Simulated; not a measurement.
# LaC6O5H3, a composed functional: a self-consistent calculation at fixed positions

Program: an electronic-structure code (development build), plane waves with its own PAW datasets. The system is an isolated atom, molecule or cluster in a periodic box.

## Input

Lengths are in Å, energies in eV and positions fractional. Keys for the starting density, mixing and convergence are left out.

```yaml
crystal:
  lattice:
    - [16.694612, 0.0, 0.0]
    - [0.0, 16.694612, 0.0]
    - [0.0, 0.0, 16.694612]
  atoms:
    - { symbol: La, position: [0.5, 0.5, 0.5] }
    - { symbol: C, position: [0.663602374, 0.5, 0.5] }
    - { symbol: O, position: [0.732486873, 0.5, 0.5] }
    - { symbol: C, position: [0.5, 0.663602374, 0.5] }
    - { symbol: O, position: [0.5, 0.732486873, 0.5] }
    - { symbol: C, position: [0.336397626, 0.5, 0.5] }
    - { symbol: O, position: [0.267513127, 0.5, 0.5] }
    - { symbol: C, position: [0.5, 0.336397626, 0.5] }
    - { symbol: O, position: [0.5, 0.267513127, 0.5] }
    - { symbol: C, position: [0.5, 0.5, 0.663602374] }
    - { symbol: O, position: [0.5, 0.5, 0.732486873] }
    - { symbol: C, position: [0.5, 0.5, 0.338945859] }
    - { symbol: H, position: [0.5, 0.561633012, 0.317399985] }
    - { symbol: H, position: [0.553375754, 0.469183494, 0.317399985] }
    - { symbol: H, position: [0.446624246, 0.469183494, 0.317399985] }
kpoints:
  mp_grid: { grid: [1, 1, 1], shift: [0.0, 0.0, 0.0] }
magnetization:
  spin_polarized: false
scf:
  occupations: { method: fermi_dirac }
  lower_state_search: "off"
hamiltonian:
  pseudopotentials: { kind: paw }
  xc: { exchange: rpbe, correlation: pbe }
basis:
  ecutwfc: 420
```

## Result

- Free energy: -10661.5503 eV per cell, -710.7700 eV per atom (its zero depends on the PAW datasets)
- Energy extrapolated to zero smearing: -10661.3827 eV per cell
- Valence electrons: 68
- k-points at the start of the run: 1
- Spin: not polarised

Electrons near each atom are the smooth valence density's integral over a sphere (radii in Å: La 1.40, C 1.06, O 0.95, H 0.66). The spheres may overlap, only waves up to 11 Å⁻¹ are summed, and the values aren't ionic charges.

| Atom | Electrons |
|---|---|
| La 1 | 8.18 |
| C 2 | 4.71 |
| O 3 | 5.96 |
| C 4 | 4.71 |
| O 5 | 5.96 |
| C 6 | 4.71 |
| O 7 | 5.96 |
| C 8 | 4.71 |
| O 9 | 5.96 |
| C 10 | 4.72 |
| O 11 | 5.95 |
| C 12 | 4.36 |
| H 13 | 0.87 |
| H 14 | 0.87 |
| H 15 | 0.87 |

Long-wave Fourier components of the smooth valence density, as its integral over the cell times exp(-iG·r), in electrons:

| h k l | d, Å | Re | Im |
|---|---|---|---|
| 0 0 1 | 16.695 | -55.8 | 3.02 |
| 0 1 0 | 16.695 | -52.2 | -0.01 |
| 1 0 0 | 16.695 | -52.2 | 0.00 |
| 0 1 1 | 11.805 | 40.5 | -3.08 |
| 0 1 -1 | 11.805 | 40.5 | 3.08 |
| 1 0 1 | 11.805 | 40.5 | -3.08 |
| 1 0 -1 | 11.805 | 40.5 | 3.08 |
| 1 1 0 | 11.805 | 36.9 | -0.01 |
| 1 -1 0 | 11.805 | 36.9 | 0.01 |
| 1 1 1 | 9.639 | -25.6 | 3.14 |
| 1 1 -1 | 9.639 | -25.6 | -3.13 |
| 1 -1 1 | 9.639 | -25.6 | 3.13 |
| 1 -1 -1 | 9.639 | -25.6 | -3.14 |
| 0 0 2 | 8.347 | 36.1 | 1.17 |

This state isn't known to be the ground state.
